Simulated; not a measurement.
# PtRb2Cl6, a composed functional: a self-consistent calculation at fixed positions

Program: an electronic-structure code (development build), plane waves with its own PAW datasets. The cell is strained, with displaced atoms. It was generated, and needn't be a real material.

## Input

Lengths are in Å, energies in eV and positions fractional. Keys for the starting density, mixing and convergence are left out.

```yaml
crystal:
  lattice:
    - [-0.066514, 4.783171, 5.047377]
    - [4.892818, -0.002837, 4.9837]
    - [5.006042, 4.832718, -0.116061]
  atoms:
    - { symbol: Pt, position: [0.976683, 0.017415, 0.016069] }
    - { symbol: Rb, position: [0.267992, 0.232703, 0.224017] }
    - { symbol: Rb, position: [0.770304, 0.730991, 0.753346] }
    - { symbol: Cl, position: [0.754857, 0.232273, 0.252892] }
    - { symbol: Cl, position: [0.228303, 0.786731, 0.215565] }
    - { symbol: Cl, position: [0.230922, 0.767862, 0.767169] }
    - { symbol: Cl, position: [0.750536, 0.22162, 0.805391] }
    - { symbol: Cl, position: [0.253106, 0.224705, 0.787606] }
    - { symbol: Cl, position: [0.739497, 0.75168, 0.272715] }
kpoints:
  mp_grid: { grid: [3, 3, 3], shift: [0.0, 0.0, 0.0] }
magnetization:
  spin_polarized: false
scf:
  occupations: { method: fermi_dirac }
  lower_state_search: "off"
hamiltonian:
  pseudopotentials: { kind: paw }
  xc: { exchange: { rpbe: 0.41, rpw86: 0.59 }, correlation: pbesol }
basis:
  ecutwfc: 420
```

## Result

- Free energy: -25756.0820 eV per cell, -2861.7869 eV per atom (its zero depends on the PAW datasets)
- Energy extrapolated to zero smearing: -25756.0778 eV per cell
- Valence electrons: 78
- k-points at the start of the run: 14
- Spin: not polarised

Electrons near each atom are the smooth valence density's integral over a sphere (radii in Å: Pt 1.40, Rb 1.40, Cl 1.28). The spheres may overlap, only waves up to 11 Å⁻¹ are summed, and the values aren't ionic charges.

| Atom | Electrons |
|---|---|
| Pt 1 | 17.32 |
| Rb 2 | 7.46 |
| Rb 3 | 7.45 |
| Cl 4 | 6.28 |
| Cl 5 | 6.40 |
| Cl 6 | 6.18 |
| Cl 7 | 6.48 |
| Cl 8 | 6.16 |
| Cl 9 | 6.14 |

Long-wave Fourier components of the smooth valence density, as its integral over the cell times exp(-iG·r), in electrons:

| h k l | d, Å | Re | Im |
|---|---|---|---|
| 0 0 1 | 5.822 | 20.9 | -1.81 |
| 1 0 0 | 5.744 | 16.4 | 2.24 |
| 0 1 0 | 5.652 | 19.7 | -1.59 |
| 1 1 1 | 5.649 | 16.5 | -1.06 |
| 1 1 0 | 5.071 | 12.6 | 0.47 |
| 0 1 1 | 4.980 | 12.4 | -7.01 |
| 1 0 1 | 4.809 | 12.8 | -0.69 |
| 1 0 -1 | 3.618 | 13.2 | -0.57 |
| 0 1 -1 | 3.508 | 14.7 | -1.66 |
| 1 2 1 | 3.491 | 13.2 | -0.47 |
| 1 1 2 | 3.475 | 13.4 | -1.57 |
| 2 1 1 | 3.471 | 13.4 | 0.92 |
| 1 -1 0 | 3.443 | 12.9 | -0.76 |
| 1 1 -1 | 3.080 | 12.5 | 1.68 |

This state isn't known to be the ground state.
